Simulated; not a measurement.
# As10Ge10, BLYP: a self-consistent calculation at fixed positions

Program: an electronic-structure code (development build), plane waves with its own PAW datasets. The cell is a slab in vacuum. It was generated, and needn't be a real material.

## Input

Lengths are in Å, energies in eV and positions fractional. Keys for the starting density, mixing and convergence are left out.

```yaml
crystal:
  lattice:
    - [3.809561, 0.0, 0.0]
    - [-1.721093, -3.500447, 0.0]
    - [0.0, 0.0, 46.96403474]
  atoms:
    - { symbol: As, position: [0.382609, 0.932765, 0.21995211] }
    - { symbol: As, position: [0.021033, 0.316849, 0.2838606] }
    - { symbol: As, position: [0.727567, 0.765362, 0.35192286] }
    - { symbol: As, position: [0.39825, 0.164534, 0.41933675] }
    - { symbol: As, position: [0.148577, 0.611241, 0.48504906] }
    - { symbol: As, position: [0.843754, 0.035845, 0.55091515] }
    - { symbol: As, position: [0.558867, 0.437613, 0.61692672] }
    - { symbol: As, position: [0.234135, 0.861429, 0.68295573] }
    - { symbol: As, position: [0.948425, 0.299694, 0.75047935] }
    - { symbol: As, position: [0.608496, 0.70714, 0.81901044] }
    - { symbol: Ge, position: [0.93956, 0.108192, 0.18098956] }
    - { symbol: Ge, position: [0.640705, 0.529694, 0.24525383] }
    - { symbol: Ge, position: [0.321641, 0.930448, 0.31402432] }
    - { symbol: Ge, position: [0.052834, 0.353816, 0.37953879] }
    - { symbol: Ge, position: [0.726249, 0.763571, 0.44636332] }
    - { symbol: Ge, position: [0.447368, 0.193794, 0.51388278] }
    - { symbol: Ge, position: [0.127806, 0.616406, 0.5791778] }
    - { symbol: Ge, position: [0.807427, 0.036632, 0.64268562] }
    - { symbol: Ge, position: [0.500478, 0.457103, 0.70953093] }
    - { symbol: Ge, position: [0.220019, 0.872224, 0.77754083] }
kpoints:
  mp_grid: { grid: [5, 5, 1], shift: [0.5, 0.0, 0.0] }
magnetization:
  spin_polarized: false
scf:
  occupations: { method: gaussian, width: 0.1925 }
  lower_state_search: "off"
hamiltonian:
  pseudopotentials: { kind: paw }
  xc: blyp
efield:
  axis: 3
  dipole_correction: true
basis:
  ecutwfc: 420
```

## Result

- Free energy: -91713.9667 eV per cell, -4585.6983 eV per atom (its zero depends on the PAW datasets)
- Energy extrapolated to zero smearing: -91713.8815 eV per cell
- Valence electrons: 290
- k-points at the start of the run: 13
- Spin: not polarised

Electrons near each atom are the smooth valence density's integral over a sphere (radii in Å: As 1.40, Ge 1.40). The spheres may overlap, only waves up to 11 Å⁻¹ are summed, and the values aren't ionic charges.

| Atom | Electrons |
|---|---|
| As 1 | 14.17 |
| As 2 | 14.04 |
| As 3 | 14.11 |
| As 4 | 14.09 |
| As 5 | 14.08 |
| As 6 | 14.13 |
| As 7 | 14.18 |
| As 8 | 14.10 |
| As 9 | 14.05 |
| As 10 | 13.59 |
| Ge 11 | 12.50 |
| Ge 12 | 12.91 |
| Ge 13 | 12.82 |
| Ge 14 | 12.87 |
| Ge 15 | 12.90 |
| Ge 16 | 12.90 |
| Ge 17 | 12.90 |
| Ge 18 | 12.93 |
| Ge 19 | 12.89 |
| Ge 20 | 12.86 |

Long-wave Fourier components of the smooth valence density, as its integral over the cell times exp(-iG·r), in electrons:

| h k l | d, Å | Re | Im |
|---|---|---|---|
| 0 0 1 | 46.964 | -121 | -0.68 |
| 0 0 2 | 23.482 | -57.9 | -1.55 |
| 0 0 3 | 15.655 | 0.41 | 2.72 |
| 0 0 4 | 11.741 | 28.4 | 0.41 |
| 0 0 5 | 9.393 | 23.4 | -1.61 |
| 0 0 6 | 7.827 | -1.49 | -1.39 |
| 0 0 7 | 6.709 | -16.0 | 0.53 |
| 0 0 8 | 5.870 | -10.5 | 2.63 |
| 0 0 9 | 5.218 | 1.83 | -0.07 |
| 0 0 10 | 4.696 | 5.60 | -2.69 |
| 0 0 11 | 4.269 | 5.13 | 2.26 |
| 0 0 12 | 3.914 | 0.30 | -5.03 |
| 0 0 13 | 3.613 | 5.82 | 4.02 |
| 0 1 0 | 3.500 | 10.3 | 6.32 |

This state isn't known to be the ground state.
